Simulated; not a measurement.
# Mn2Si2Np, r2SCAN: a self-consistent calculation at fixed positions

Program: an electronic-structure code (development build), plane waves with its own PAW datasets. The cell matches entry 1538024 of the Crystallography Open Database, at 1.030 times its volume per atom.

## Input

Lengths are in Å, energies in eV and positions fractional. Keys for the starting density, mixing and convergence are left out.

```yaml
crystal:
  lattice:
    - [0.0, 3.932904, 0.0]
    - [3.932904, 0.0, 0.0]
    - [1.966452, 1.966452, -4.815409]
  atoms:
    - { symbol: Mn, position: [0.75, 0.25, 0.5] }
    - { symbol: Mn, position: [0.25, 0.75, 0.5] }
    - { symbol: Si, position: [0.375, 0.375, 0.25] }
    - { symbol: Si, position: [0.625, 0.625, 0.75] }
    - { symbol: Np, position: [0.0, 0.0, 0.0] }
kpoints:
  mp_grid: { grid: [5, 5, 4], shift: [0.0, 0.0, 0.5] }
magnetization:
  spin_polarized: false
scf:
  occupations: { method: fermi_dirac }
  lower_state_search: standard
hamiltonian:
  pseudopotentials: { kind: paw }
  xc: r2scan
basis:
  ecutwfc: 500
```

## Result

- Free energy: -23658.3028 eV per cell, -4731.6606 eV per atom (its zero depends on the PAW datasets)
- Energy extrapolated to zero smearing: -23658.1741 eV per cell
- Valence electrons: 53
- k-points at the start of the run: 30
- Spin: not polarised

Electrons near each atom are the smooth valence density's integral over a sphere (radii in Å: Mn 1.40, Si 1.40, Np 1.40). The spheres may overlap, only waves up to 11 Å⁻¹ are summed, and the values aren't ionic charges.

| Atom | Electrons |
|---|---|
| Mn 1 | 15.10 |
| Mn 2 | 15.10 |
| Si 3 | 4.05 |
| Si 4 | 4.05 |
| Np 5 | 12.03 |

Long-wave Fourier components of the smooth valence density, as the integral over the cell of the density times exp(-iG·r), in electrons:

| h k l | d, Å | Re | Im |
|---|---|---|---|
| 0 0 1 | 4.815 | -15.3 | 0.00 |
| 0 1 0 | 3.641 | 5.82 | 0.00 |
| 0 1 1 | 3.641 | 5.82 | 0.00 |
| 1 0 0 | 3.641 | 5.82 | 0.00 |
| 1 0 1 | 3.641 | 5.82 | 0.00 |
| 1 1 1 | 2.781 | -12.5 | 0.00 |
| 1 -1 0 | 2.781 | -12.5 | 0.00 |
| 0 1 2 | 2.487 | 5.43 | 0.00 |
| 0 1 -1 | 2.487 | 5.43 | 0.00 |
| 1 0 2 | 2.487 | 5.43 | 0.00 |
| 1 0 -1 | 2.487 | 5.43 | 0.00 |
| 1 1 0 | 2.408 | 22.0 | 0.00 |
| 1 1 2 | 2.408 | 22.0 | 0.00 |
| 1 -1 1 | 2.408 | 22.0 | 0.00 |

This state isn't known to be the ground state. Spin polarisation was switched off, and a magnetic state may lie much lower.
